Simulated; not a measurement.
# Zr2Se2Ge2TmSn, a composed functional: a self-consistent calculation at fixed positions

Program: an electronic-structure code (development build), plane waves with its own PAW datasets. The cell is a stack of two films. It was generated, and needn't be a real material.

## Input

Lengths are in Å, energies in eV and positions fractional. Keys for the starting density, mixing and convergence are left out.

```yaml
crystal:
  lattice:
    - [3.65854, -0.032849, 0.002746]
    - [-0.032849, 3.682099, 0.021481]
    - [0.009373, 0.073326, 12.229004]
  atoms:
    - { symbol: Zr, position: [0.664912, 0.645607, 0.508864] }
    - { symbol: Zr, position: [0.195874, 0.166513, 0.175022] }
    - { symbol: Se, position: [0.749963, 0.57779, 0.098575] }
    - { symbol: Se, position: [0.111837, 0.057512, 0.593081] }
    - { symbol: Ge, position: [0.566327, 0.173959, 0.332843] }
    - { symbol: Ge, position: [0.206518, 0.678376, 0.338451] }
    - { symbol: Tm, position: [0.374253, 0.450015, 0.750238] }
    - { symbol: Sn, position: [0.92281, 0.991135, 0.888329] }
kpoints:
  mp_grid: { grid: [5, 5, 2], shift: [0.0, 0.0, 0.0] }
magnetization:
  spin_polarized: true
scf:
  occupations: { method: cold, width: 0.0159 }
hamiltonian:
  pseudopotentials: { kind: paw }
  xc: { exchange: r2scan, correlation: pbesol }
basis:
  ecutwfc: 500
```

## Result

- Free energy: -46974.5546 eV per cell, -5871.8193 eV per atom (its zero depends on the PAW datasets)
- Energy extrapolated to zero smearing: -46974.5545 eV per cell
- Valence electrons: 121
- k-points at the start of the run: 26
- Spin: collinear
- Total spin moment of the cell: about 1.6 μB

Electrons near each atom are the smooth valence density's integral over a sphere (radii in Å: Zr 1.40, Se 1.40, Ge 1.40, Tm 1.40, Sn 1.40). The spheres may overlap, only waves up to 11 Å⁻¹ are summed, and the values aren't ionic charges. The spin moments are the program's own, from other spheres that don't overlap.

| Atom | Electrons | Spin moment, μB |
|---|---|---|
| Zr 1 | 10.18 | 0.12 |
| Zr 2 | 10.33 | -0.03 |
| Se 3 | 15.34 | -0.01 |
| Se 4 | 15.44 | -0.01 |
| Ge 5 | 13.67 | 0.00 |
| Ge 6 | 13.59 | 0.00 |
| Tm 7 | 20.96 | 1.60 |
| Sn 8 | 12.24 | -0.09 |

Long-wave Fourier components of the smooth valence density, as its integral over the cell times exp(-iG·r), in electrons:

| h k l | d, Å | Re | Im |
|---|---|---|---|
| 0 0 1 | 12.228 | -10.1 | -2.37 |
| 0 0 2 | 6.114 | -16.2 | -1.71 |
| 0 0 3 | 4.076 | 0.27 | -7.54 |
| 0 1 0 | 3.682 | -6.99 | -3.84 |
| 1 0 0 | 3.658 | -2.70 | -10.2 |
| 0 1 1 | 3.537 | -0.36 | -1.78 |
| 0 1 -1 | 3.514 | -9.94 | 1.36 |
| 1 0 1 | 3.506 | 16.0 | 15.8 |
| 1 0 -1 | 3.503 | -2.94 | 11.7 |
| 0 1 2 | 3.171 | 8.17 | 20.1 |
| 1 0 2 | 3.142 | 16.0 | 16.6 |
| 0 1 -2 | 3.138 | 14.9 | 7.86 |
| 1 0 -2 | 3.137 | 13.8 | 31.3 |
| 0 0 4 | 3.057 | -15.0 | -24.0 |

This state isn't known to be the ground state. An open f shell has many self-consistent states, and a run often ends in a higher one.
